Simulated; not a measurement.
# AsLiS4Zn, a composed functional: a self-consistent calculation at fixed positions

Program: an electronic-structure code (development build), plane waves with its own PAW datasets. The cell is a known structure type with other elements put in, at an estimated volume, with no exact symmetry. It was generated, and needn't be a real material.

## Input

Lengths are in Å, energies in eV and positions fractional. Keys for the starting density, mixing and convergence are left out.

```yaml
crystal:
  lattice:
    - [0.00012814, 5.79302999, -0.00258491]
    - [5.79565894, 0.00012814, -0.00140558]
    - [2.89898527, 2.89858682, -4.50139783]
  atoms:
    - { symbol: As, position: [0.751321, 0.253492, 0.498728] }
    - { symbol: Li, position: [0.505288, 0.503684, 0.988121] }
    - { symbol: S, position: [0.417115, 0.917817, 0.732648] }
    - { symbol: S, position: [0.07513, 0.137967, 0.274196] }
    - { symbol: S, position: [0.850234, 0.342814, 0.732743] }
    - { symbol: S, position: [0.666805, 0.577975, 0.274005] }
    - { symbol: Zn, position: [0.995307, 0.999849, 0.004503] }
kpoints:
  mp_grid: { grid: [4, 4, 4], shift: [0.0, 0.0, 0.5] }
magnetization:
  spin_polarized: false
scf:
  occupations: { method: fermi_dirac }
  lower_state_search: "off"
hamiltonian:
  pseudopotentials: { kind: paw }
  xc:
    exchange: { pbe: { weight: 1.0, kappa: 0.674, mu: 0.2798 } }
    correlation: { pbe: { weight: 1.0, beta: 0.0346 } }
basis:
  ecutwfc: 420
```

## Result

- Free energy: -12117.0526 eV per cell, -1731.0075 eV per atom (its zero depends on the PAW datasets)
- Energy extrapolated to zero smearing: -12117.0526 eV per cell
- Valence electrons: 54
- k-points at the start of the run: 32
- Spin: not polarised

Electrons near each atom are the smooth valence density's integral over a sphere (radii in Å: As 1.40, Li 1.40, S 1.32, Zn 1.40). The spheres may overlap, only waves up to 11 Å⁻¹ are summed, and the values aren't ionic charges.

| Atom | Electrons |
|---|---|
| As 1 | 15.40 |
| Li 2 | 2.85 |
| S 3 | 5.53 |
| S 4 | 5.55 |
| S 5 | 5.60 |
| S 6 | 5.70 |
| Zn 7 | 11.35 |

Long-wave Fourier components of the smooth valence density, as its integral over the cell times exp(-iG·r), in electrons:

| h k l | d, Å | Re | Im |
|---|---|---|---|
| 0 1 1 | 4.874 | 8.22 | 14.8 |
| 1 0 1 | 4.873 | 8.13 | -15.8 |
| 0 1 0 | 4.872 | 7.95 | -15.1 |
| 1 0 0 | 4.869 | 8.43 | 15.9 |
| 0 0 1 | 4.499 | -2.19 | -0.16 |
| 1 1 1 | 4.097 | -0.59 | 0.61 |
| 1 -1 0 | 4.097 | -0.77 | -0.31 |
| 1 1 2 | 3.031 | 20.6 | 9.95 |
| 1 -1 1 | 3.030 | 19.6 | -9.70 |
| 1 -1 -1 | 3.029 | 20.6 | 10.5 |
| 1 1 0 | 3.028 | 20.6 | -10.3 |
| 0 2 1 | 2.898 | 10.7 | -1.00 |
| 2 0 1 | 2.897 | 11.1 | 0.61 |
| 1 0 2 | 2.665 | 5.67 | 7.45 |

This state isn't known to be the ground state.
